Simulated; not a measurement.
# F6TiRb2, r2SCAN: a self-consistent calculation at fixed positions

Program: an electronic-structure code (development build), plane waves with its own PAW datasets. The cell is a known structure type with other elements put in, at an estimated volume. It was generated, and needn't be a real material.

## Input

Lengths are in Å, energies in eV and positions fractional. Keys for the starting density, mixing and convergence are left out.

```yaml
crystal:
  lattice:
    - [0.0, 4.50043615, 4.50043615]
    - [4.50043615, 0.0, 4.50043615]
    - [4.50043615, 4.50043615, 0.0]
  atoms:
    - { symbol: F, position: [0.79, 0.21, 0.21] }
    - { symbol: F, position: [0.21, 0.79, 0.21] }
    - { symbol: F, position: [0.21, 0.79, 0.79] }
    - { symbol: F, position: [0.79, 0.21, 0.79] }
    - { symbol: F, position: [0.21, 0.21, 0.79] }
    - { symbol: F, position: [0.79, 0.79, 0.21] }
    - { symbol: Ti, position: [0.0, 0.0, 0.0] }
    - { symbol: Rb, position: [0.25, 0.25, 0.25] }
    - { symbol: Rb, position: [0.75, 0.75, 0.75] }
kpoints:
  mp_grid: { grid: [4, 4, 4], shift: [0.0, 0.0, 0.0] }
magnetization:
  spin_polarized: false
scf:
  occupations: { method: fermi_dirac }
  lower_state_search: "off"
hamiltonian:
  pseudopotentials: { kind: paw }
  xc: r2scan
basis:
  ecutwfc: 500
```

## Result

- Free energy: -13933.0111 eV per cell, -1548.1123 eV per atom (its zero depends on the PAW datasets)
- Energy extrapolated to zero smearing: -13933.0111 eV per cell
- Valence electrons: 72
- k-points at the start of the run: 8
- Spin: not polarised

Electrons near each atom are the smooth valence density's integral over a sphere (radii in Å: F 0.96, Ti 1.40, Rb 1.40). The spheres may overlap, only waves up to 11 Å⁻¹ are summed, and the values aren't ionic charges.

| Atom | Electrons |
|---|---|
| F 1 | 6.73 |
| F 2 | 6.73 |
| F 3 | 6.73 |
| F 4 | 6.73 |
| F 5 | 6.73 |
| F 6 | 6.73 |
| Ti 7 | 12.21 |
| Rb 8 | 7.43 |
| Rb 9 | 7.43 |

Long-wave Fourier components of the smooth valence density, as the integral over the cell of the density times exp(-iG·r), in electrons:

| h k l | d, Å | Re | Im |
|---|---|---|---|
| 0 0 1 | 5.197 | 19.2 | 0.00 |
| 0 1 0 | 5.197 | 19.2 | 0.00 |
| 1 0 0 | 5.197 | 19.2 | 0.00 |
| 1 1 1 | 5.197 | 19.2 | 0.00 |
| 0 1 1 | 4.500 | 11.2 | 0.00 |
| 1 0 1 | 4.500 | 11.2 | 0.00 |
| 1 1 0 | 4.500 | 11.2 | 0.00 |
| 1 2 1 | 3.182 | 7.78 | 0.00 |
| 2 1 1 | 3.182 | 7.78 | 0.00 |
| 0 1 -1 | 3.182 | 7.78 | 0.00 |
| 1 0 -1 | 3.182 | 7.78 | 0.00 |
| 1 1 2 | 3.182 | 7.78 | 0.00 |
| 1 -1 0 | 3.182 | 7.78 | 0.00 |
| 0 1 2 | 2.714 | 4.54 | 0.00 |

This state isn't known to be the ground state.
